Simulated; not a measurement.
# Sn7As7, PBE: a self-consistent calculation at fixed positions

Program: an electronic-structure code (development build), plane waves with its own PAW datasets. The cell is a slab in vacuum. It was generated, and needn't be a real material.

## Input

Lengths are in Å, energies in eV and positions fractional. Keys for the starting density, mixing and convergence are left out.

```yaml
crystal:
  lattice:
    - [4.070136, 0.0, 0.0]
    - [1.949521, 3.510636, 0.0]
    - [0.0, 0.0, 32.499863]
  atoms:
    - { symbol: Sn, position: [0.227112, 0.222513, 0.075787] }
    - { symbol: Sn, position: [0.611211, 0.524673, 0.181528] }
    - { symbol: Sn, position: [0.93252, 0.816742, 0.283681] }
    - { symbol: Sn, position: [0.326806, 0.074614, 0.381966] }
    - { symbol: Sn, position: [0.588615, 0.406023, 0.489776] }
    - { symbol: Sn, position: [0.914582, 0.691009, 0.593543] }
    - { symbol: Sn, position: [0.313584, 0.013411, 0.699455] }
    - { symbol: As, position: [0.622348, 0.552323, 0.028147] }
    - { symbol: As, position: [0.955283, 0.87021, 0.127157] }
    - { symbol: As, position: [0.25729, 0.185334, 0.231195] }
    - { symbol: As, position: [0.623361, 0.445353, 0.332658] }
    - { symbol: As, position: [0.969527, 0.765559, 0.436146] }
    - { symbol: As, position: [0.27647, 0.094592, 0.537] }
    - { symbol: As, position: [0.607322, 0.356762, 0.646336] }
kpoints:
  mp_grid: { grid: [5, 5, 1], shift: [0.0, 0.5, 0.0] }
magnetization:
  spin_polarized: false
scf:
  occupations: { method: fermi_dirac }
  lower_state_search: "off"
hamiltonian:
  pseudopotentials: { kind: paw }
  xc: pbe
basis:
  ecutwfc: 420
```

## Result

- Free energy: -76161.7385 eV per cell, -5440.1242 eV per atom (its zero depends on the PAW datasets)
- Energy extrapolated to zero smearing: -76161.6374 eV per cell
- Valence electrons: 203
- k-points at the start of the run: 13
- Spin: not polarised

Electrons near each atom are the smooth valence density's integral over a sphere (radii in Å: Sn 1.40, As 1.40). The spheres may overlap, only waves up to 11 Å⁻¹ are summed, and the values aren't ionic charges.

| Atom | Electrons |
|---|---|
| Sn 1 | 12.20 |
| Sn 2 | 12.13 |
| Sn 3 | 12.17 |
| Sn 4 | 12.15 |
| Sn 5 | 12.18 |
| Sn 6 | 12.11 |
| Sn 7 | 12.05 |
| As 8 | 13.79 |
| As 9 | 13.96 |
| As 10 | 14.01 |
| As 11 | 14.07 |
| As 12 | 13.95 |
| As 13 | 14.04 |
| As 14 | 13.99 |

Long-wave Fourier components of the smooth valence density, as its integral over the cell times exp(-iG·r), in electrons:

| h k l | d, Å | Re | Im |
|---|---|---|---|
| 0 0 1 | 32.500 | -42.7 | -53.6 |
| 0 0 2 | 16.250 | 6.75 | -42.0 |
| 0 0 3 | 10.833 | 13.8 | -8.66 |
| 0 0 4 | 8.125 | -4.88 | -4.67 |
| 0 0 5 | 6.500 | -8.63 | -16.1 |
| 0 0 6 | 5.417 | 8.64 | -13.2 |
| 0 0 7 | 4.643 | -2.58 | -1.20 |
| 0 0 8 | 4.062 | -4.27 | -5.43 |
| 0 0 9 | 3.611 | 4.68 | -6.84 |
| 1 0 0 | 3.558 | -10.5 | -0.97 |
| 1 0 1 | 3.537 | 4.73 | -5.92 |
| 1 0 -1 | 3.537 | 0.14 | 11.0 |
| 0 1 0 | 3.511 | -2.90 | -6.88 |
| 0 1 1 | 3.490 | -2.80 | 6.00 |

This state isn't known to be the ground state.
